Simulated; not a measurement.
# Ga14Cs2, a composed functional: a self-consistent calculation at fixed positions

Program: an electronic-structure code (development build), plane waves with its own PAW datasets. The cell is a known structure type with other elements put in, at an estimated volume, with no exact symmetry. It was generated, and needn't be a real material.

## Input

Lengths are in Å, energies in eV and positions fractional. Keys for the starting density, mixing and convergence are left out.

```yaml
crystal:
  lattice:
    - [6.63565334, -0.02983523, -0.01298905]
    - [-3.34366543, 5.80968147, -0.00156507]
    - [-3.34543648, 1.93289352, 9.79517193]
  atoms:
    - { symbol: Ga, position: [0.466462, 0.547202, 0.38098] }
    - { symbol: Ga, position: [0.529413, 0.452701, 0.61872] }
    - { symbol: Ga, position: [0.222652, 0.786429, 0.22874] }
    - { symbol: Ga, position: [0.215258, 0.196848, 0.234039] }
    - { symbol: Ga, position: [0.796153, 0.773813, 0.234541] }
    - { symbol: Ga, position: [0.771143, 0.204474, 0.768372] }
    - { symbol: Ga, position: [0.213224, 0.21916, 0.767484] }
    - { symbol: Ga, position: [0.783236, 0.79763, 0.769806] }
    - { symbol: Ga, position: [0.811007, 0.18919, 0.050336] }
    - { symbol: Ga, position: [0.798706, 0.569088, 0.053856] }
    - { symbol: Ga, position: [0.423921, 0.196914, 0.045787] }
    - { symbol: Ga, position: [0.192469, 0.820448, 0.955949] }
    - { symbol: Ga, position: [0.557875, 0.799464, 0.946335] }
    - { symbol: Ga, position: [0.186436, 0.410472, 0.953941] }
    - { symbol: Cs, position: [0.806836, 0.195481, 0.414584] }
    - { symbol: Cs, position: [0.199256, 0.80503, 0.597583] }
kpoints:
  mp_grid: { grid: [3, 3, 2], shift: [0.5, 0.5, 0.5] }
magnetization:
  spin_polarized: false
scf:
  occupations: { method: fermi_dirac }
  lower_state_search: "off"
hamiltonian:
  pseudopotentials: { kind: paw }
  xc:
    exchange: { pbe: { weight: 1.0, kappa: 0.624, mu: 0.2562 } }
    correlation: pbe
basis:
  ecutwfc: 420
```

## Result

- Free energy: -64535.9582 eV per cell, -4033.4974 eV per atom (its zero depends on the PAW datasets)
- Energy extrapolated to zero smearing: -64535.9031 eV per cell
- Valence electrons: 200
- k-points at the start of the run: 9
- Spin: not polarised

Electrons near each atom are the smooth valence density's integral over a sphere (radii in Å: Ga 1.40, Cs 1.40). The spheres may overlap, only waves up to 11 Å⁻¹ are summed, and the values aren't ionic charges.

| Atom | Electrons |
|---|---|
| Ga 1 | 12.02 |
| Ga 2 | 12.04 |
| Ga 3 | 11.94 |
| Ga 4 | 11.93 |
| Ga 5 | 11.95 |
| Ga 6 | 11.93 |
| Ga 7 | 11.95 |
| Ga 8 | 11.92 |
| Ga 9 | 12.13 |
| Ga 10 | 12.18 |
| Ga 11 | 12.26 |
| Ga 12 | 12.16 |
| Ga 13 | 12.18 |
| Ga 14 | 12.18 |
| Cs 15 | 6.71 |
| Cs 16 | 6.73 |

Long-wave Fourier components of the smooth valence density, as its integral over the cell times exp(-iG·r), in electrons:

| h k l | d, Å | Re | Im |
|---|---|---|---|
| 0 0 1 | 9.791 | 48.1 | 0.01 |
| 0 1 0 | 5.688 | -4.52 | -1.12 |
| 1 -1 -1 | 5.674 | -3.56 | -1.02 |
| 1 0 0 | 5.625 | -8.81 | -1.37 |
| 0 1 1 | 5.385 | 22.6 | 0.77 |
| 1 -1 0 | 5.375 | 24.5 | -1.11 |
| 1 0 -1 | 5.352 | 19.7 | 0.68 |
| 0 0 2 | 4.896 | -4.43 | -0.66 |
| 0 1 -1 | 4.555 | -0.65 | -2.49 |
| 1 -1 -2 | 4.547 | 2.89 | -0.56 |
| 1 0 1 | 4.510 | 0.56 | -3.06 |
| 0 1 2 | 4.120 | -27.5 | -0.95 |
| 1 -1 1 | 4.116 | -25.3 | -0.81 |
| 1 0 -2 | 4.114 | -24.2 | -0.11 |

This state isn't known to be the ground state.
